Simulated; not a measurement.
# F4Co2Li2, r2SCAN +U: a self-consistent calculation at fixed positions

Program: an electronic-structure code (development build), plane waves with its own PAW datasets. The cell is a known structure type with other elements put in, at an estimated volume. It was generated, and needn't be a real material.

## Input

Lengths are in Å, energies in eV and positions fractional. Keys for the starting density, mixing and convergence are left out.

```yaml
crystal:
  lattice:
    - [1.48199875, 2.56689076, 0.0]
    - [-1.48199875, 2.56689076, 0.0]
    - [0.0, -3.42252236, 9.86454994]
  atoms:
    - { symbol: F, position: [0.2268, 0.2268, 0.3402] }
    - { symbol: F, position: [0.2268, 0.2268, 0.8402] }
    - { symbol: F, position: [0.7732, 0.7732, 0.1598] }
    - { symbol: F, position: [0.7732, 0.7732, 0.6598] }
    - { symbol: Co, position: [0.0, 0.0, 0.0], spin: 3.0 }
    - { symbol: Co, position: [0.0, 0.0, 0.5], spin: -3.0 }
    - { symbol: Li, position: [0.5, 0.5, 0.25] }
    - { symbol: Li, position: [0.5, 0.5, 0.75] }
kpoints:
  mp_grid: { grid: [7, 7, 2], shift: [0.0, 0.0, 0.0] }
magnetization:
  spin_polarized: true
scf:
  occupations: { method: cold, width: 0.0118 }
hamiltonian:
  pseudopotentials: { kind: paw }
  xc: r2scan
  hubbard:
    projectors: all-electron-ortho-atomic
    sites: [{ species: Co, l: d, u: 5.65, j: 0.8 }]
basis:
  ecutwfc: 500
```

## Result

- Free energy: -13916.1081 eV per cell, -1739.5135 eV per atom (its zero depends on the PAW datasets)
- Energy extrapolated to zero smearing: -13916.1081 eV per cell
- Valence electrons: 68
- k-points at the start of the run: 32
- Spin: collinear
- Total spin moment of the cell: about 0.0 μB

Electrons near each atom are the smooth valence density's integral over a sphere (radii in Å: F 0.96, Co 1.39, Li 1.40). The spheres may overlap, only waves up to 11 Å⁻¹ are summed, and the values aren't ionic charges. The spin moments are the program's own, from other spheres that don't overlap.

| Atom | Electrons | Spin moment, μB |
|---|---|---|
| F 1 | 6.76 | -0.02 |
| F 2 | 6.76 | 0.02 |
| F 3 | 6.76 | 0.02 |
| F 4 | 6.76 | -0.02 |
| Co 5 | 16.05 | 1.87 |
| Co 6 | 16.05 | -1.87 |
| Li 7 | 4.23 | 0.00 |
| Li 8 | 4.23 | 0.00 |

Long-wave Fourier components of the smooth valence density, as its integral over the cell times exp(-iG·r), in electrons:

| h k l | d, Å | Re | Im |
|---|---|---|---|
| 0 0 2 | 4.932 | 14.2 | 0.00 |
| 0 1 0 | 2.529 | 22.5 | 0.00 |
| 1 0 0 | 2.529 | 22.5 | 0.00 |
| 1 1 -2 | 2.529 | 22.5 | 0.00 |
| 0 0 4 | 2.466 | 13.9 | 0.00 |
| 0 1 -2 | 2.425 | 7.45 | 0.00 |
| 1 0 -2 | 2.425 | 7.45 | 0.00 |
| 1 1 0 | 2.425 | 7.45 | 0.00 |
| 0 1 2 | 2.109 | 37.6 | 0.00 |
| 1 0 2 | 2.109 | 37.6 | 0.00 |
| 1 1 -4 | 2.109 | 37.6 | 0.00 |
| 0 1 -4 | 1.939 | 26.5 | 0.00 |
| 1 0 -4 | 1.939 | 26.5 | 0.00 |
| 1 1 2 | 1.939 | 26.5 | 0.00 |

This state isn't known to be the ground state.
